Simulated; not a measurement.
# Sb4S4As4, r2SCAN: a self-consistent calculation at fixed positions

Program: an electronic-structure code (development build), plane waves with its own PAW datasets. The cell is a known structure type with other elements put in, at an estimated volume, with no exact symmetry. It was generated, and needn't be a real material.

## Input

Lengths are in Å, energies in eV and positions fractional. Keys for the starting density, mixing and convergence are left out.

```yaml
crystal:
  lattice:
    - [7.50547561, -0.07824657, -0.08242722]
    - [-0.09463734, 9.0006622, -0.11824036]
    - [-0.04121361, -0.04888131, 3.72390073]
  atoms:
    - { symbol: Sb, position: [0.134836, 0.139005, 0.297338] }
    - { symbol: Sb, position: [0.858585, 0.866404, 0.721594] }
    - { symbol: Sb, position: [0.647672, 0.371615, 0.223563] }
    - { symbol: Sb, position: [0.352112, 0.648285, 0.779588] }
    - { symbol: S, position: [0.789703, 0.028517, 0.26648] }
    - { symbol: S, position: [0.20247, 0.959444, 0.75267] }
    - { symbol: S, position: [0.29831, 0.450992, 0.222172] }
    - { symbol: S, position: [0.708685, 0.531091, 0.745679] }
    - { symbol: As, position: [0.468597, 0.824483, 0.254038] }
    - { symbol: As, position: [0.515043, 0.175751, 0.748974] }
    - { symbol: As, position: [0.97402, 0.679122, 0.248989] }
    - { symbol: As, position: [0.009172, 0.319085, 0.723539] }
kpoints:
  mp_grid: { grid: [3, 2, 5], shift: [0.0, 0.5, 0.0] }
magnetization:
  spin_polarized: false
scf:
  occupations: { method: fermi_dirac }
  lower_state_search: "off"
hamiltonian:
  pseudopotentials: { kind: paw }
  xc: r2scan
basis:
  ecutwfc: 500
```

## Result

- Free energy: -49070.7689 eV per cell, -4089.2307 eV per atom (its zero depends on the PAW datasets)
- Energy extrapolated to zero smearing: -49070.6283 eV per cell
- Valence electrons: 144
- k-points at the start of the run: 15
- Spin: not polarised

Electrons near each atom are the smooth valence density's integral over a sphere (radii in Å: Sb 1.40, S 1.32, As 1.40). The spheres may overlap, only waves up to 11 Å⁻¹ are summed, and the values aren't ionic charges.

| Atom | Electrons |
|---|---|
| Sb 1 | 13.18 |
| Sb 2 | 13.23 |
| Sb 3 | 13.20 |
| Sb 4 | 13.13 |
| S 5 | 5.44 |
| S 6 | 5.38 |
| S 7 | 5.31 |
| S 8 | 5.47 |
| As 9 | 14.01 |
| As 10 | 13.85 |
| As 11 | 13.92 |
| As 12 | 13.97 |

Long-wave Fourier components of the smooth valence density, as its integral over the cell times exp(-iG·r), in electrons:

| h k l | d, Å | Re | Im |
|---|---|---|---|
| 0 1 0 | 8.997 | 1.09 | 0.53 |
| 1 0 0 | 7.503 | 1.32 | 0.50 |
| 1 -1 0 | 5.824 | 1.10 | -0.97 |
| 1 1 0 | 5.702 | 3.74 | -2.48 |
| 0 2 0 | 4.498 | -22.7 | 1.80 |
| 1 -2 0 | 3.895 | 20.6 | 3.71 |
| 1 2 0 | 3.822 | -22.2 | 2.59 |
| 2 0 0 | 3.751 | 22.7 | 4.42 |
| 0 0 1 | 3.722 | -3.22 | 0.14 |
| 2 -1 0 | 3.489 | 39.2 | 2.45 |
| 0 1 -1 | 3.472 | -12.4 | 1.28 |
| 2 1 0 | 3.437 | -35.4 | -1.17 |
| 0 1 1 | 3.408 | 1.86 | 3.86 |
| 1 0 -1 | 3.365 | -6.71 | -0.18 |

This state isn't known to be the ground state.
